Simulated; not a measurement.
# Cu4O4K4, PBE +U: a self-consistent calculation at fixed positions

Program: an electronic-structure code (development build), plane waves with its own PAW datasets. The cell matches entry 1536952 of the Crystallography Open Database, at 1.029 times its volume per atom.

## Input

Lengths are in Å, energies in eV and positions fractional. Keys for the starting density, mixing and convergence are left out.

```yaml
crystal:
  lattice:
    - [-4.72042919, 4.72042919, 2.74643153]
    - [4.72042919, -4.72042919, 2.74643153]
    - [4.72042919, 4.72042919, -2.74643153]
  atoms:
    - { symbol: Cu, position: [0.1398, 0.1398, 0.2796] }
    - { symbol: Cu, position: [0.1398, 0.8602, 0.0] }
    - { symbol: Cu, position: [0.8602, 0.8602, 0.7204] }
    - { symbol: Cu, position: [0.8602, 0.1398, 0.0] }
    - { symbol: O, position: [0.0, 0.2788, 0.2788] }
    - { symbol: O, position: [0.2788, 0.0, 0.2788] }
    - { symbol: O, position: [0.0, 0.7212, 0.7212] }
    - { symbol: O, position: [0.7212, 0.0, 0.7212] }
    - { symbol: K, position: [0.5, 0.1866, 0.6866] }
    - { symbol: K, position: [0.1866, 0.5, 0.6866] }
    - { symbol: K, position: [0.5, 0.8134, 0.3134] }
    - { symbol: K, position: [0.8134, 0.5, 0.3134] }
kpoints:
  mp_grid: { grid: [4, 4, 3], shift: [0.0, 0.0, 0.0] }
magnetization:
  spin_polarized: false
scf:
  occupations: { method: fermi_dirac, width: 0.0964 }
hamiltonian:
  pseudopotentials: { kind: paw }
  xc: pbe
  hubbard:
    projectors: all-electron-ortho-atomic
    sites: [{ species: Cu, l: d, u_eff: 6.58 }]
basis:
  ecutwfc: 420
```

## Result

- Free energy: -34920.1222 eV per cell, -2910.0102 eV per atom (its zero depends on the PAW datasets)
- Energy extrapolated to zero smearing: -34920.1222 eV per cell
- Valence electrons: 136
- k-points at the start of the run: 17
- Spin: not polarised

Electrons near each atom are the smooth valence density's integral over a sphere (radii in Å: Cu 1.40, O 0.95, K 1.40). The spheres may overlap, only waves up to 11 Å⁻¹ are summed, and the values aren't ionic charges.

| Atom | Electrons |
|---|---|
| Cu 1 | 19.04 |
| Cu 2 | 19.04 |
| Cu 3 | 19.04 |
| Cu 4 | 19.04 |
| O 5 | 5.63 |
| O 6 | 5.63 |
| O 7 | 5.63 |
| O 8 | 5.63 |
| K 9 | 7.85 |
| K 10 | 7.85 |
| K 11 | 7.85 |
| K 12 | 7.85 |

Eigenvalues of the Hubbard occupation matrices (for one spin):

- Cu 1 3d: 0.89 1.00 1.00 1.00 1.00
- Cu 2 3d: 0.89 1.00 1.00 1.00 1.00
- Cu 3 3d: 0.89 1.00 1.00 1.00 1.00
- Cu 4 3d: 0.89 1.00 1.00 1.00 1.00

Long-wave Fourier components of the smooth valence density, as the integral over the cell of the density times exp(-iG·r), in electrons:

| h k l | d, Å | Re | Im |
|---|---|---|---|
| 0 0 1 | 6.676 | 12.9 | 0.00 |
| 1 -1 0 | 6.676 | 12.9 | 0.00 |
| 0 1 0 | 4.748 | 43.9 | 0.00 |
| 0 1 -1 | 4.748 | 43.9 | 0.00 |
| 1 0 0 | 4.748 | 43.9 | 0.00 |
| 1 0 -1 | 4.748 | 43.9 | 0.00 |
| 1 -1 1 | 4.720 | -7.70 | 0.00 |
| 1 -1 -1 | 4.720 | -7.70 | 0.00 |
| 2 -1 -1 | 3.348 | -5.88 | 0.00 |
| 0 1 1 | 3.348 | -5.89 | 0.00 |
| 0 1 -2 | 3.348 | -5.88 | 0.00 |
| 1 0 1 | 3.348 | -5.89 | 0.00 |
| 1 0 -2 | 3.348 | -5.88 | 0.00 |
| 1 -2 0 | 3.348 | -5.88 | 0.00 |

This state isn't known to be the ground state.
